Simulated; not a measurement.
# Ge4Co2Tb2, a composed functional: a self-consistent calculation at fixed positions

Program: an electronic-structure code (development build), plane waves with its own PAW datasets. The cell is a known structure type with other elements put in, at an estimated volume. It was generated, and needn't be a real material.

## Input

Lengths are in Å, energies in eV and positions fractional. Keys for the starting density, mixing and convergence are left out.

```yaml
crystal:
  lattice:
    - [4.155667, 0.0, 0.0]
    - [2.077833, -8.399006, 0.0]
    - [0.0, 0.0, -4.091717]
  atoms:
    - { symbol: Ge, position: [0.7502, 0.4996, 0.75] }
    - { symbol: Ge, position: [0.2498, 0.5004, 0.25] }
    - { symbol: Co, position: [0.3246, 0.3508, 0.75] }
    - { symbol: Co, position: [0.6754, 0.6492, 0.25] }
    - { symbol: Tb, position: [0.1054, 0.7892, 0.75] }
    - { symbol: Tb, position: [0.8946, 0.2108, 0.25] }
    - { symbol: Ge, position: [0.4478, 0.1044, 0.75] }
    - { symbol: Ge, position: [0.5522, 0.8956, 0.25] }
kpoints:
  mp_grid: { grid: [5, 2, 5], shift: [0.5, 0.5, 0.0] }
magnetization:
  spin_polarized: false
scf:
  occupations: { method: fermi_dirac }
  lower_state_search: "off"
hamiltonian:
  pseudopotentials: { kind: paw }
  xc: { exchange: { rpw86: 0.48, pbe: 0.52 }, correlation: pbe }
basis:
  ecutwfc: 420
```

## Result

- Free energy: -47460.9197 eV per cell, -5932.6150 eV per atom (its zero depends on the PAW datasets)
- Energy extrapolated to zero smearing: -47460.0705 eV per cell
- Valence electrons: 128
- k-points at the start of the run: 15
- Spin: not polarised

Electrons near each atom are the smooth valence density's integral over a sphere (radii in Å: Ge 1.40, Co 1.39, Tb 1.40). The spheres may overlap, only waves up to 11 Å⁻¹ are summed, and the values aren't ionic charges.

| Atom | Electrons |
|---|---|
| Ge 1 | 13.17 |
| Ge 2 | 13.17 |
| Co 3 | 17.25 |
| Co 4 | 17.25 |
| Tb 5 | 16.98 |
| Tb 6 | 16.98 |
| Ge 7 | 13.34 |
| Ge 8 | 13.34 |

Long-wave Fourier components of the smooth valence density, as its integral over the cell times exp(-iG·r), in electrons:

| h k l | d, Å | Re | Im |
|---|---|---|---|
| 0 1 0 | 8.399 | -16.2 | 0.00 |
| 0 2 0 | 4.199 | -5.61 | 0.00 |
| 1 1 0 | 4.034 | -11.9 | 0.00 |
| 1 0 0 | 4.034 | -11.9 | 0.00 |
| 0 1 1 | 3.678 | 9.73 | 0.00 |
| 0 1 -1 | 3.678 | -9.73 | 0.00 |
| 1 -1 0 | 3.337 | 4.77 | 0.00 |
| 1 2 0 | 3.337 | 4.77 | 0.00 |
| 0 2 1 | 2.931 | -16.2 | 0.00 |
| 0 2 -1 | 2.931 | 16.2 | 0.00 |
| 1 0 1 | 2.873 | 23.0 | 0.00 |
| 1 0 -1 | 2.873 | -23.0 | 0.00 |
| 1 1 1 | 2.873 | -23.0 | 0.00 |
| 1 1 -1 | 2.873 | 23.0 | 0.00 |

This state isn't known to be the ground state.
